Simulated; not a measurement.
# Sb2SmNi2, r2SCAN: a self-consistent calculation at fixed positions

Program: an electronic-structure code (development build), plane waves with its own PAW datasets. The cell is a known structure type with other elements put in, at an estimated volume. It was generated, and needn't be a real material.

## Input

Lengths are in Å, energies in eV and positions fractional. Keys for the starting density, mixing and convergence are left out.

```yaml
crystal:
  lattice:
    - [0.0, 4.478893, 0.0]
    - [4.478893, 0.0, 0.0]
    - [2.239446, 2.239446, -5.122058]
  atoms:
    - { symbol: Sb, position: [0.375, 0.375, 0.25] }
    - { symbol: Sb, position: [0.625, 0.625, 0.75] }
    - { symbol: Sm, position: [0.0, 0.0, 0.0] }
    - { symbol: Ni, position: [0.75, 0.25, 0.5] }
    - { symbol: Ni, position: [0.25, 0.75, 0.5] }
kpoints:
  mp_grid: { grid: [5, 5, 4], shift: [0.0, 0.0, 0.5] }
magnetization:
  spin_polarized: false
scf:
  occupations: { method: fermi_dirac }
  lower_state_search: standard
hamiltonian:
  pseudopotentials: { kind: paw }
  xc: r2scan
basis:
  ecutwfc: 500
```

## Result

- Free energy: -32944.5432 eV per cell, -6588.9086 eV per atom (its zero depends on the PAW datasets)
- Energy extrapolated to zero smearing: -32944.4469 eV per cell
- Valence electrons: 82
- k-points at the start of the run: 50 (the crystal's symmetry wasn't imposed)
- Spin: not polarised

Electrons near each atom are the smooth valence density's integral over a sphere (radii in Å: Sb 1.40, Sm 1.40, Ni 1.38). The spheres may overlap, only waves up to 11 Å⁻¹ are summed, and the values aren't ionic charges.

| Atom | Electrons |
|---|---|
| Sb 1 | 13.40 |
| Sb 2 | 13.40 |
| Sm 3 | 13.61 |
| Ni 4 | 17.66 |
| Ni 5 | 17.66 |

Long-wave Fourier components of the smooth valence density, as its integral over the cell times exp(-iG·r), in electrons:

| h k l | d, Å | Re | Im |
|---|---|---|---|
| 0 0 1 | 5.122 | -20.1 | 0.00 |
| 0 1 0 | 4.104 | -4.49 | 0.00 |
| 1 0 0 | 4.104 | -4.49 | 0.00 |
| 0 1 1 | 4.104 | -4.49 | 0.00 |
| 1 0 1 | 4.104 | -4.49 | 0.00 |
| 1 -1 0 | 3.167 | -0.45 | 0.00 |
| 1 1 1 | 3.167 | -0.45 | 0.00 |
| 0 1 -1 | 2.716 | 19.3 | 0.00 |
| 1 0 -1 | 2.716 | 19.3 | 0.00 |
| 0 1 2 | 2.716 | 19.3 | 0.00 |
| 1 0 2 | 2.716 | 19.3 | 0.00 |
| 1 1 0 | 2.694 | 33.6 | 0.00 |
| 1 -1 1 | 2.694 | 33.6 | 0.00 |
| 1 -1 -1 | 2.694 | 33.6 | 0.00 |

This state isn't known to be the ground state.
